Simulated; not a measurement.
# BaEr2CoO5, r2SCAN: a self-consistent calculation at fixed positions

Program: an electronic-structure code (development build), plane waves with its own PAW datasets. The cell is a known structure type with other elements put in, at an estimated volume. It was generated, and needn't be a real material.

## Input

Lengths are in Å, energies in eV and positions fractional. Keys for the starting density, mixing and convergence are left out.

```yaml
crystal:
  lattice:
    - [0.0, 5.795129, 0.0]
    - [3.728265, 0.0, 0.0]
    - [1.864133, 2.897564, -5.745682]
  atoms:
    - { symbol: Ba, position: [0.0, 0.0, 0.0] }
    - { symbol: Er, position: [0.7033, 0.2033, 0.5934] }
    - { symbol: Er, position: [0.2967, 0.7967, 0.4066] }
    - { symbol: Co, position: [0.5, 0.5, 0.0] }
    - { symbol: O, position: [0.5, 0.0, 0.0] }
    - { symbol: O, position: [0.109, 0.351, 0.298] }
    - { symbol: O, position: [0.593, 0.351, 0.298] }
    - { symbol: O, position: [0.891, 0.649, 0.702] }
    - { symbol: O, position: [0.407, 0.649, 0.702] }
kpoints:
  mp_grid: { grid: [4, 5, 3], shift: [0.5, 0.0, 0.5] }
magnetization:
  spin_polarized: false
scf:
  occupations: { method: cold, width: 0.1414 }
  lower_state_search: standard
hamiltonian:
  pseudopotentials: { kind: paw }
  xc: r2scan
total_charge: -1
basis:
  ecutwfc: 500
```

## Result

- Free energy: -38129.8763 eV per cell, -4236.6529 eV per atom (its zero depends on the PAW datasets)
- Energy extrapolated to zero smearing: -38129.8375 eV per cell
- Valence electrons: 102
- k-points at the start of the run: 30
- Spin: not polarised

Electrons near each atom are the smooth valence density's integral over a sphere (radii in Å: Ba 1.40, Er 1.40, Co 1.39, O 0.95). The spheres may overlap, only waves up to 11 Å⁻¹ are summed, and the values aren't ionic charges.

| Atom | Electrons |
|---|---|
| Ba 1 | 7.39 |
| Er 2 | 20.22 |
| Er 3 | 20.22 |
| Co 4 | 17.19 |
| O 5 | 5.85 |
| O 6 | 5.71 |
| O 7 | 5.71 |
| O 8 | 5.71 |
| O 9 | 5.71 |

Long-wave Fourier components of the smooth valence density, as its integral over the cell times exp(-iG·r), in electrons:

| h k l | d, Å | Re | Im |
|---|---|---|---|
| 0 0 1 | 5.746 | -10.4 | 0.00 |
| 1 0 0 | 5.174 | -25.5 | 0.00 |
| 1 0 1 | 5.174 | -25.5 | 0.00 |
| 0 1 1 | 3.546 | -6.69 | 0.00 |
| 0 1 0 | 3.546 | -6.69 | 0.00 |
| 1 0 2 | 3.196 | 10.4 | 0.00 |
| 1 0 -1 | 3.196 | 10.4 | 0.00 |
| 1 1 1 | 3.135 | -17.4 | 0.00 |
| 1 -1 0 | 3.135 | -17.3 | 0.00 |
| 2 0 1 | 2.898 | 30.6 | 0.00 |
| 0 0 2 | 2.873 | 16.2 | 0.00 |
| 1 1 0 | 2.752 | 33.3 | 0.00 |
| 1 -1 -1 | 2.752 | 33.3 | 0.00 |
| 1 1 2 | 2.752 | 33.3 | 0.00 |

This state isn't known to be the ground state.
